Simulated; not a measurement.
# O2Cs2Cu2, PBE +U: a self-consistent calculation at fixed positions

Program: an electronic-structure code (development build), plane waves with its own PAW datasets. The cell matches entry 1536681 of the Crystallography Open Database, at 1.041 times its volume per atom.

## Input

Lengths are in Å, energies in eV and positions fractional. Keys for the starting density, mixing and convergence are left out.

```yaml
crystal:
  lattice:
    - [-5.15394693, 0.0, 0.0]
    - [0.0, -5.1873878, 2.98890414]
    - [0.0, 5.1873878, 2.98890414]
  atoms:
    - { symbol: O, position: [0.75, 0.1337, 0.8679] }
    - { symbol: O, position: [0.25, 0.8679, 0.1337] }
    - { symbol: Cs, position: [0.75, 0.6725, 0.3275] }
    - { symbol: Cs, position: [0.25, 0.3275, 0.6725] }
    - { symbol: Cu, position: [0.0, 0.0062, 0.0062] }
    - { symbol: Cu, position: [0.5, 0.0062, 0.0062] }
kpoints:
  mp_grid: { grid: [4, 4, 4], shift: [0.5, 0.5, 0.5] }
magnetization:
  spin_polarized: false
scf:
  occupations: { method: fermi_dirac }
hamiltonian:
  pseudopotentials: { kind: paw }
  xc: pbe
  hubbard:
    projectors: all-electron-ortho-atomic
    sites: [{ species: Cu, l: d, u_eff: 5.24 }]
basis:
  ecutwfc: 420
```

## Result

- Free energy: -25726.1010 eV per cell, -4287.6835 eV per atom (its zero depends on the PAW datasets)
- Energy extrapolated to zero smearing: -25726.1010 eV per cell
- Valence electrons: 68
- k-points at the start of the run: 12
- Spin: not polarised

Electrons near each atom are the smooth valence density's integral over a sphere (radii in Å: O 0.95, Cs 1.40, Cu 1.40). The spheres may overlap, only waves up to 11 Å⁻¹ are summed, and the values aren't ionic charges.

| Atom | Electrons |
|---|---|
| O 1 | 5.58 |
| O 2 | 5.58 |
| Cs 3 | 6.71 |
| Cs 4 | 6.71 |
| Cu 5 | 18.95 |
| Cu 6 | 18.95 |

Eigenvalues of the Hubbard occupation matrices (for one spin):

- Cu 5 3d: 0.89 1.00 1.00 1.00 1.00
- Cu 6 3d: 0.89 1.00 1.00 1.00 1.00

Long-wave Fourier components of the smooth valence density, as the integral over the cell of the density times exp(-iG·r), in electrons:

| h k l | d, Å | Re | Im |
|---|---|---|---|
| 0 1 -1 | 5.187 | 26.5 | 0.00 |
| 0 0 1 | 5.179 | 36.4 | -1.38 |
| 0 1 0 | 5.179 | 36.4 | -1.38 |
| 1 1 -1 | 3.656 | 17.1 | 0.00 |
| 1 -1 1 | 3.656 | -17.1 | 0.00 |
| 1 0 1 | 3.653 | -0.08 | 0.03 |
| 1 0 -1 | 3.653 | 0.08 | 0.03 |
| 1 1 0 | 3.653 | 0.08 | -0.03 |
| 1 -1 0 | 3.653 | -0.08 | -0.03 |
| 0 1 -2 | 2.993 | 27.7 | 1.10 |
| 0 2 -1 | 2.993 | 27.7 | -1.10 |
| 0 1 1 | 2.989 | 43.8 | -2.36 |
| 0 2 -2 | 2.594 | 17.7 | 0.00 |
| 0 0 2 | 2.590 | 23.7 | -2.09 |

This state isn't known to be the ground state.
